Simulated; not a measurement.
# Pt8Sc4, r2SCAN: a self-consistent calculation at fixed positions

Program: an electronic-structure code (development build), plane waves with its own PAW datasets. The cell is a known structure type with other elements put in, then strained and with its atoms displaced. It was generated, and needn't be a real material.

## Input

Lengths are in Å, energies in eV and positions fractional. Keys for the starting density, mixing and convergence are left out.

```yaml
crystal:
  lattice:
    - [5.34138, -0.147096, -0.075854]
    - [-2.798079, 4.757693, 0.05296]
    - [-0.123646, 0.028295, 8.590709]
  atoms:
    - { symbol: Pt, position: [0.024325, 0.01419, 0.02031] }
    - { symbol: Pt, position: [0.973493, 0.98179, 0.487682] }
    - { symbol: Sc, position: [0.310091, 0.646253, 0.056764] }
    - { symbol: Sc, position: [0.653358, 0.330283, 0.55976] }
    - { symbol: Sc, position: [0.32808, 0.667173, 0.446328] }
    - { symbol: Sc, position: [0.682216, 0.33636, 0.95349] }
    - { symbol: Pt, position: [0.82594, 0.658451, 0.243416] }
    - { symbol: Pt, position: [0.180619, 0.826797, 0.759587] }
    - { symbol: Pt, position: [0.333723, 0.166441, 0.252385] }
    - { symbol: Pt, position: [0.174891, 0.331383, 0.748305] }
    - { symbol: Pt, position: [0.854126, 0.192322, 0.248523] }
    - { symbol: Pt, position: [0.646025, 0.826723, 0.760508] }
kpoints:
  mp_grid: { grid: [4, 4, 2], shift: [0.5, 0.5, 0.5] }
magnetization:
  spin_polarized: false
scf:
  occupations: { method: cold, width: 0.0261 }
  lower_state_search: "off"
hamiltonian:
  pseudopotentials: { kind: paw }
  xc: r2scan
basis:
  ecutwfc: 500
```

## Result

- Free energy: -108867.1806 eV per cell, -9072.2651 eV per atom (its zero depends on the PAW datasets)
- Energy extrapolated to zero smearing: -108867.1809 eV per cell
- Valence electrons: 188
- k-points at the start of the run: 16
- Spin: not polarised

Electrons near each atom are the smooth valence density's integral over a sphere (radii in Å: Pt 1.40, Sc 1.40). The spheres may overlap, only waves up to 11 Å⁻¹ are summed, and the values aren't ionic charges.

| Atom | Electrons |
|---|---|
| Pt 1 | 17.28 |
| Pt 2 | 17.14 |
| Sc 3 | 9.41 |
| Sc 4 | 9.32 |
| Sc 5 | 9.35 |
| Sc 6 | 9.38 |
| Pt 7 | 17.25 |
| Pt 8 | 17.10 |
| Pt 9 | 17.33 |
| Pt 10 | 17.10 |
| Pt 11 | 17.22 |
| Pt 12 | 17.17 |

Long-wave Fourier components of the smooth valence density, as its integral over the cell times exp(-iG·r), in electrons:

| h k l | d, Å | Re | Im |
|---|---|---|---|
| 0 0 1 | 8.588 | 2.67 | -3.72 |
| 1 -1 0 | 4.747 | 23.9 | 0.56 |
| 0 1 0 | 4.679 | 22.0 | -1.10 |
| 1 0 0 | 4.529 | 25.1 | -3.14 |
| 0 0 2 | 4.294 | -31.3 | -0.44 |
| 1 -1 -1 | 4.204 | 15.2 | 2.50 |
| 0 1 1 | 4.118 | -17.3 | -1.86 |
| 1 -1 1 | 4.106 | -17.2 | -5.19 |
| 0 1 -1 | 4.099 | 15.9 | -0.56 |
| 1 0 -1 | 4.042 | -13.5 | 4.18 |
| 1 0 1 | 3.971 | 17.2 | -9.86 |
| 1 -1 -2 | 3.229 | 3.99 | 0.68 |
| 0 1 2 | 3.172 | -0.11 | 2.55 |
| 0 1 -2 | 3.155 | 6.46 | -1.13 |

This state isn't known to be the ground state.
